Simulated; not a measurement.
# Tl5Zn20O15, LDA: a self-consistent calculation at fixed positions

Program: an electronic-structure code (development build), plane waves with its own PAW datasets. The cell is a slab in vacuum. It was generated, and needn't be a real material.

## Input

Lengths are in Å, energies in eV and positions fractional. Keys for the starting density, mixing and convergence are left out.

```yaml
crystal:
  lattice:
    - [10.32719, 0.0, 0.0]
    - [0.147242, -3.802526, 0.0]
    - [0.0, 0.0, 32.53634891]
  atoms:
    - { symbol: Tl, position: [0.553514, 0.820938, 0.31777222] }
    - { symbol: Tl, position: [0.64527, 0.325089, 0.41866443] }
    - { symbol: Tl, position: [0.722297, 0.771982, 0.51752425] }
    - { symbol: Tl, position: [0.809375, 0.196522, 0.61671064] }
    - { symbol: Tl, position: [0.871514, 0.651349, 0.72690066] }
    - { symbol: Zn, position: [0.325956, 0.360959, 0.30487602] }
    - { symbol: Zn, position: [0.401846, 0.835535, 0.40277002] }
    - { symbol: Zn, position: [0.489562, 0.258496, 0.50263561] }
    - { symbol: Zn, position: [0.551743, 0.76082, 0.60254202] }
    - { symbol: Zn, position: [0.620945, 0.159488, 0.70269337] }
    - { symbol: Zn, position: [0.789252, 0.337338, 0.3404856] }
    - { symbol: Zn, position: [0.874999, 0.733188, 0.44132137] }
    - { symbol: Zn, position: [0.954936, 0.226962, 0.5420694] }
    - { symbol: Zn, position: [0.030545, 0.687118, 0.6484656] }
    - { symbol: Zn, position: [0.129295, 0.112711, 0.73875372] }
    - { symbol: Zn, position: [0.930179, 0.298156, 0.26124628] }
    - { symbol: Zn, position: [0.007298, 0.760951, 0.36102936] }
    - { symbol: Zn, position: [0.056976, 0.251325, 0.4647209] }
    - { symbol: Zn, position: [0.150012, 0.713559, 0.55894094] }
    - { symbol: Zn, position: [0.247524, 0.179959, 0.65544265] }
    - { symbol: Zn, position: [0.117691, 0.842983, 0.28374253] }
    - { symbol: Zn, position: [0.2026, 0.314226, 0.38417962] }
    - { symbol: Zn, position: [0.287989, 0.75254, 0.48381418] }
    - { symbol: Zn, position: [0.366171, 0.22064, 0.58122787] }
    - { symbol: Zn, position: [0.444507, 0.710781, 0.68088935] }
    - { symbol: O, position: [0.682244, 0.339967, 0.27217695] }
    - { symbol: O, position: [0.772521, 0.822537, 0.37205731] }
    - { symbol: O, position: [0.863518, 0.30039, 0.47709163] }
    - { symbol: O, position: [0.947721, 0.702994, 0.57185711] }
    - { symbol: O, position: [0.023499, 0.222045, 0.68025444] }
    - { symbol: O, position: [0.313682, 0.867767, 0.2693837] }
    - { symbol: O, position: [0.412272, 0.331209, 0.36829823] }
    - { symbol: O, position: [0.485589, 0.75555, 0.47115337] }
    - { symbol: O, position: [0.568838, 0.25074, 0.56424776] }
    - { symbol: O, position: [0.677317, 0.662484, 0.66138177] }
    - { symbol: O, position: [0.053516, 0.325164, 0.3107778] }
    - { symbol: O, position: [0.118149, 0.768668, 0.41969019] }
    - { symbol: O, position: [0.20989, 0.182969, 0.51779697] }
    - { symbol: O, position: [0.300512, 0.68202, 0.62316568] }
    - { symbol: O, position: [0.39477, 0.085094, 0.72318675] }
kpoints:
  mp_grid: { grid: [2, 5, 1], shift: [0.0, 0.0, 0.0] }
magnetization:
  spin_polarized: false
scf:
  occupations: { method: fermi_dirac, width: 0.0111 }
  lower_state_search: "off"
hamiltonian:
  pseudopotentials: { kind: paw }
  xc: lda
efield:
  axis: 3
  dipole_correction: true
basis:
  ecutwfc: 420
```

## Result

- Free energy: -128955.8972 eV per cell, -3223.8974 eV per atom (its zero depends on the PAW datasets)
- Energy extrapolated to zero smearing: -128955.8957 eV per cell
- Valence electrons: 395
- k-points at the start of the run: 6
- Spin: not polarised

Electrons near each atom are the smooth valence density's integral over a sphere (radii in Å: Tl 1.40, Zn 1.40, O 0.95). The spheres may overlap, only waves up to 11 Å⁻¹ are summed, and the values aren't ionic charges.

| Atom | Electrons |
|---|---|
| Tl 1 | 11.18 |
| Tl 2 | 11.21 |
| Tl 3 | 11.24 |
| Tl 4 | 11.20 |
| Tl 5 | 11.17 |
| Zn 6 | 10.96 |
| Zn 7 | 11.02 |
| Zn 8 | 11.14 |
| Zn 9 | 11.01 |
| Zn 10 | 10.91 |
| Zn 11 | 11.03 |
| Zn 12 | 11.12 |
| Zn 13 | 11.19 |
| Zn 14 | 11.05 |
| Zn 15 | 10.85 |
| Zn 16 | 10.97 |
| Zn 17 | 10.99 |
| Zn 18 | 11.13 |
| Zn 19 | 11.03 |
| Zn 20 | 11.00 |
| Zn 21 | 11.20 |
| Zn 22 | 11.03 |
| Zn 23 | 11.13 |
| Zn 24 | 11.08 |
| Zn 25 | 11.10 |
| O 26 | 5.28 |
| O 27 | 5.44 |
| O 28 | 5.51 |
| O 29 | 5.49 |
| O 30 | 5.46 |
| O 31 | 5.41 |
| O 32 | 5.45 |
| O 33 | 5.48 |
| O 34 | 5.46 |
| O 35 | 5.38 |
| O 36 | 5.47 |
| O 37 | 5.41 |
| O 38 | 5.43 |
| O 39 | 5.42 |
| O 40 | 5.35 |

Long-wave Fourier components of the smooth valence density, as its integral over the cell times exp(-iG·r), in electrons:

| h k l | d, Å | Re | Im |
|---|---|---|---|
| 0 0 1 | 32.536 | -250 | -2.68 |
| 0 0 2 | 16.268 | 0.33 | 0.39 |
| 0 0 3 | 10.845 | 78.3 | 3.78 |
| 1 0 0 | 10.319 | 15.1 | -16.7 |
| 1 0 1 | 9.837 | -3.78 | 0.56 |
| 1 0 -1 | 9.837 | -1.40 | 17.9 |
| 1 0 2 | 8.714 | -9.98 | 11.0 |
| 1 0 -2 | 8.714 | -8.60 | -4.92 |
| 0 0 4 | 8.134 | 5.79 | -3.10 |
| 1 0 3 | 7.476 | 1.33 | -5.42 |
| 1 0 -3 | 7.476 | -9.53 | -5.18 |
| 0 0 5 | 6.507 | -51.4 | -1.36 |
| 1 0 4 | 6.388 | 10.2 | -4.63 |
| 1 0 -4 | 6.388 | 20.9 | 2.93 |

This state isn't known to be the ground state.
